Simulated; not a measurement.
# KCd4Ge3, PBE: a self-consistent calculation at fixed positions

Program: an electronic-structure code (development build), plane waves with its own PAW datasets. The cell is a known structure type with other elements put in, then strained and with its atoms displaced. It was generated, and needn't be a real material.

## Input

Lengths are in Å, energies in eV and positions fractional. Keys for the starting density, mixing and convergence are left out.

```yaml
crystal:
  lattice:
    - [4.464667, -0.075415, 0.050239]
    - [-2.297645, 3.943056, -0.117578]
    - [-2.118004, 1.050266, 11.489623]
  atoms:
    - { symbol: K, position: [0.494766, 0.47625, 0.503154] }
    - { symbol: Cd, position: [0.075299, 0.904663, 0.253604] }
    - { symbol: Cd, position: [0.918618, 0.063996, 0.746597] }
    - { symbol: Cd, position: [0.312935, 0.644389, 0.926724] }
    - { symbol: Cd, position: [0.687735, 0.314409, 0.106123] }
    - { symbol: Ge, position: [0.182881, 0.743764, 0.675123] }
    - { symbol: Ge, position: [0.751614, 0.266252, 0.298371] }
    - { symbol: Ge, position: [0.979853, 0.983687, 0.025903] }
kpoints:
  mp_grid: { grid: [5, 5, 2], shift: [0.5, 0.0, 0.0] }
magnetization:
  spin_polarized: false
scf:
  occupations: { method: cold, width: 0.0381 }
  lower_state_search: "off"
hamiltonian:
  pseudopotentials: { kind: paw }
  xc: pbe
basis:
  ecutwfc: 420
```

## Result

- Free energy: -47438.3454 eV per cell, -5929.7932 eV per atom (its zero depends on the PAW datasets)
- Energy extrapolated to zero smearing: -47438.3452 eV per cell
- Valence electrons: 131
- k-points at the start of the run: 26
- Spin: not polarised

Electrons near each atom are the smooth valence density's integral over a sphere (radii in Å: K 1.40, Cd 1.40, Ge 1.40). The spheres may overlap, only waves up to 11 Å⁻¹ are summed, and the values aren't ionic charges.

| Atom | Electrons |
|---|---|
| K 1 | 7.87 |
| Cd 2 | 18.94 |
| Cd 3 | 18.76 |
| Cd 4 | 18.72 |
| Cd 5 | 19.03 |
| Ge 6 | 12.81 |
| Ge 7 | 13.21 |
| Ge 8 | 12.93 |

Long-wave Fourier components of the smooth valence density, as its integral over the cell times exp(-iG·r), in electrons:

| h k l | d, Å | Re | Im |
|---|---|---|---|
| 0 0 1 | 11.533 | 26.3 | -6.24 |
| 0 0 2 | 5.767 | -19.0 | -10.2 |
| 0 1 0 | 3.897 | 14.7 | 0.88 |
| 1 -1 -1 | 3.885 | 33.0 | 1.47 |
| 1 -1 0 | 3.868 | -5.68 | -4.45 |
| 0 0 3 | 3.845 | 21.7 | 1.33 |
| 1 0 0 | 3.795 | 24.6 | 2.69 |
| 0 1 1 | 3.766 | -15.9 | -0.23 |
| 1 0 -1 | 3.734 | -15.8 | -1.44 |
| 0 1 -1 | 3.621 | 22.1 | 0.20 |
| 1 -1 -2 | 3.520 | 29.1 | 6.82 |
| 1 0 1 | 3.488 | 23.1 | 3.80 |
| 1 -1 1 | 3.482 | -36.8 | 11.1 |
| 1 0 -2 | 3.351 | -39.5 | -1.88 |

This state isn't known to be the ground state.
